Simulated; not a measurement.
# CeIr2Si2, PBEsol with spin-orbit coupling: a self-consistent calculation at fixed positions

Program: an electronic-structure code (development build), plane waves with its own PAW datasets. The cell is strained, with displaced atoms. It was generated, and needn't be a real material.

## Input

Lengths are in Å, energies in eV and positions fractional. Keys for the starting density, mixing and convergence are left out.

```yaml
crystal:
  lattice:
    - [-0.068936, 3.981966, 0.009025]
    - [3.897958, -0.068936, 0.019367]
    - [1.890423, 1.945289, -4.979699]
  atoms:
    - { symbol: Ce, position: [0.060012, 0.06444, 0.947009], spin: 1, spin_axis: [0.33338, 0.34305, -0.87817] }
    - { symbol: Ir, position: [0.775467, 0.27881, 0.473846], spin: 1, spin_axis: [0.33338, 0.34305, -0.87817] }
    - { symbol: Ir, position: [0.28248, 0.834237, 0.438859], spin: 1, spin_axis: [0.33338, 0.34305, -0.87817] }
    - { symbol: Si, position: [0.386233, 0.358531, 0.257557] }
    - { symbol: Si, position: [0.64239, 0.622357, 0.695032] }
kpoints:
  mp_grid: { grid: [5, 5, 4], shift: [0.5, 0.0, 0.5] }
magnetization:
  noncollinear: true
  spin_orbit: true
scf:
  occupations: { method: fermi_dirac }
hamiltonian:
  pseudopotentials: { kind: paw_fr }
  xc: pbesol
basis:
  ecutwfc: 420
```

## Result

- Free energy: -31395.9266 eV per cell, -6279.1853 eV per atom (its zero depends on the PAW datasets)
- Energy extrapolated to zero smearing: -31395.8466 eV per cell
- Valence electrons: 54
- k-points at the start of the run: 100
- Spin: spinor wavefunctions, with every site's spin moment under 0.01 μB

Electrons near each atom are the smooth valence density's integral over a sphere (radii in Å: Ce 1.40, Ir 1.40, Si 1.40). The spheres may overlap, only waves up to 11 Å⁻¹ are summed, and the values aren't ionic charges.

| Atom | Electrons |
|---|---|
| Ce 1 | 9.48 |
| Ir 2 | 16.78 |
| Ir 3 | 16.83 |
| Si 4 | 5.41 |
| Si 5 | 4.61 |

Long-wave Fourier components of the smooth valence density, as its integral over the cell times exp(-iG·r), in electrons:

| h k l | d, Å | Re | Im |
|---|---|---|---|
| 0 0 1 | 4.994 | -19.7 | -4.90 |
| 1 0 0 | 3.703 | 2.81 | -2.03 |
| 1 0 1 | 3.691 | 2.12 | -0.61 |
| 0 1 0 | 3.642 | 7.15 | -4.04 |
| 0 1 1 | 3.618 | 2.58 | -0.78 |
| 1 -1 0 | 2.834 | -12.5 | -3.49 |
| 1 1 1 | 2.737 | -12.4 | 3.38 |
| 1 0 -1 | 2.560 | 5.58 | -3.39 |
| 1 0 2 | 2.548 | 7.36 | 2.32 |
| 0 1 -1 | 2.543 | -0.29 | 0.54 |
| 0 1 2 | 2.519 | 3.31 | 1.09 |
| 0 0 2 | 2.497 | 14.7 | 9.76 |
| 1 -1 1 | 2.469 | 16.3 | 7.79 |
| 1 -1 -1 | 2.461 | 18.4 | -2.33 |

This state isn't known to be the ground state. An open f shell has many self-consistent states, and a run often ends in a higher one.
